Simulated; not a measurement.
# Sb2K4Be, HSE06: a self-consistent calculation at fixed positions

Program: an electronic-structure code (development build), plane waves with its own PAW datasets. The cell is a known structure type with other elements put in, at an estimated volume. It was generated, and needn't be a real material.

## Input

Lengths are in Å, energies in eV and positions fractional. Keys for the starting density, mixing and convergence are left out.

```yaml
crystal:
  lattice:
    - [5.746611, 0.0, 0.0]
    - [-2.873306, 4.976711, 0.0]
    - [0.0, -3.317804, 8.615114]
  atoms:
    - { symbol: Sb, position: [0.07885, 0.1577, 0.23655] }
    - { symbol: Sb, position: [0.92115, 0.8423, 0.76345] }
    - { symbol: K, position: [0.37662, 0.75324, 0.12986] }
    - { symbol: K, position: [0.62338, 0.24676, 0.87014] }
    - { symbol: K, position: [0.20862, 0.41724, 0.62586] }
    - { symbol: K, position: [0.79138, 0.58276, 0.37414] }
    - { symbol: Be, position: [0.0, 0.0, 0.0] }
kpoints:
  mp_grid: { grid: [2, 3, 1], shift: [0, 0, 0] }
magnetization:
  spin_polarized: false
scf:
  occupations: { method: fermi_dirac, width: 0.0194 }
hamiltonian:
  pseudopotentials: { kind: paw }
  xc: hse06
basis:
  ecutwfc: 420
```

## Result

The hybrid ran on the mesh above. Its free energy and density were then corrected to a 4×4×2 mesh, by adding the change that a PBE run showed between the two meshes.

- Free energy: -19227.0734 eV per cell, -2746.7248 eV per atom (its zero depends on the PAW datasets)
- Valence electrons: 68
- k-points at the start of the run: 4
- Spin: not polarised

Electrons near each atom are the smooth valence density's integral over a sphere (radii in Å: Sb 1.40, K 1.40, Be 1.31). The spheres may overlap, only waves up to 11 Å⁻¹ are summed, and the values aren't ionic charges.

| Atom | Electrons |
|---|---|
| Sb 1 | 13.38 |
| Sb 2 | 13.38 |
| K 3 | 7.85 |
| K 4 | 7.85 |
| K 5 | 7.85 |
| K 6 | 7.85 |
| Be 7 | 2.45 |

Long-wave Fourier components of the smooth valence density, as its integral over the cell times exp(-iG·r), in electrons:

| h k l | d, Å | Re | Im |
|---|---|---|---|
| 0 0 1 | 8.615 | 3.82 | 0.00 |
| 1 0 0 | 4.887 | 16.6 | 0.00 |
| 1 -1 0 | 4.887 | 16.6 | 0.00 |
| 0 1 -1 | 4.887 | 16.6 | 0.00 |
| 1 -1 1 | 4.644 | 2.90 | 0.00 |
| 0 1 0 | 4.644 | 2.90 | 0.00 |
| 1 0 -1 | 4.644 | 2.90 | 0.00 |
| 0 0 2 | 4.308 | -22.7 | 0.00 |
| 0 1 -2 | 3.943 | -13.9 | 0.00 |
| 1 0 1 | 3.943 | -13.9 | 0.00 |
| 1 -1 -1 | 3.943 | -13.9 | 0.00 |
| 1 -1 2 | 3.585 | 4.52 | 0.00 |
| 1 0 -2 | 3.585 | 4.51 | 0.00 |
| 0 1 1 | 3.585 | 4.52 | 0.00 |

This state isn't known to be the ground state.
